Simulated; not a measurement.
# Sm2Co2Sb4, PBE: a self-consistent calculation at fixed positions

Program: an electronic-structure code (development build), plane waves with its own PAW datasets. The cell is a known structure type with other elements put in, then strained and with its atoms displaced. It was generated, and needn't be a real material.

## Input

Lengths are in Å, energies in eV and positions fractional. Keys for the starting density, mixing and convergence are left out.

```yaml
crystal:
  lattice:
    - [4.202085, 0.024111, 0.022458]
    - [2.039227, -10.726161, 0.012907]
    - [-0.022579, 0.000658, -4.219464]
  atoms:
    - { symbol: Sm, position: [0.109364, 0.712, 0.772676] }
    - { symbol: Sm, position: [0.879334, 0.29201, 0.224856] }
    - { symbol: Co, position: [0.177354, 0.016604, 0.998131] }
    - { symbol: Co, position: [0.851133, 0.992387, 0.51131] }
    - { symbol: Sb, position: [0.379192, 0.192909, 0.768828] }
    - { symbol: Sb, position: [0.52269, 0.826935, 0.213446] }
    - { symbol: Sb, position: [0.738864, 0.493384, 0.846554] }
    - { symbol: Sb, position: [0.24151, 0.52975, 0.287366] }
kpoints:
  mp_grid: { grid: [4, 2, 4], shift: [0.5, 0.0, 0.0] }
magnetization:
  spin_polarized: false
scf:
  occupations: { method: fermi_dirac }
  lower_state_search: "off"
hamiltonian:
  pseudopotentials: { kind: paw }
  xc: pbe
basis:
  ecutwfc: 420
```

## Result

- Free energy: -52670.4331 eV per cell, -6583.8041 eV per atom (its zero depends on the PAW datasets)
- Energy extrapolated to zero smearing: -52669.5815 eV per cell
- Valence electrons: 126
- k-points at the start of the run: 16
- Spin: not polarised

Electrons near each atom are the smooth valence density's integral over a sphere (radii in Å: Sm 1.40, Co 1.39, Sb 1.40). The spheres may overlap, only waves up to 11 Å⁻¹ are summed, and the values aren't ionic charges.

| Atom | Electrons |
|---|---|
| Sm 1 | 13.86 |
| Sm 2 | 13.85 |
| Co 3 | 16.53 |
| Co 4 | 16.20 |
| Sb 5 | 13.22 |
| Sb 6 | 13.19 |
| Sb 7 | 13.33 |
| Sb 8 | 13.32 |

Long-wave Fourier components of the smooth valence density, as its integral over the cell times exp(-iG·r), in electrons:

| h k l | d, Å | Re | Im |
|---|---|---|---|
| 0 1 0 | 10.738 | 8.89 | 0.49 |
| 0 2 0 | 5.369 | 15.3 | -2.60 |
| 0 0 1 | 4.219 | 11.2 | -0.22 |
| 1 0 0 | 4.133 | 12.4 | -6.88 |
| 1 1 0 | 4.115 | 9.25 | -5.47 |
| 0 1 -1 | 3.928 | -3.76 | -3.80 |
| 0 1 1 | 3.926 | -2.06 | -0.34 |
| 1 -1 0 | 3.642 | -2.55 | -1.87 |
| 1 2 0 | 3.606 | -8.71 | -0.30 |
| 0 3 0 | 3.579 | 2.82 | 4.96 |
| 0 2 -1 | 3.318 | -20.3 | 0.37 |
| 0 2 1 | 3.317 | 17.5 | -3.37 |
| 1 -2 0 | 3.021 | 29.3 | 6.87 |
| 1 3 0 | 2.986 | 31.7 | -0.17 |

This state isn't known to be the ground state.
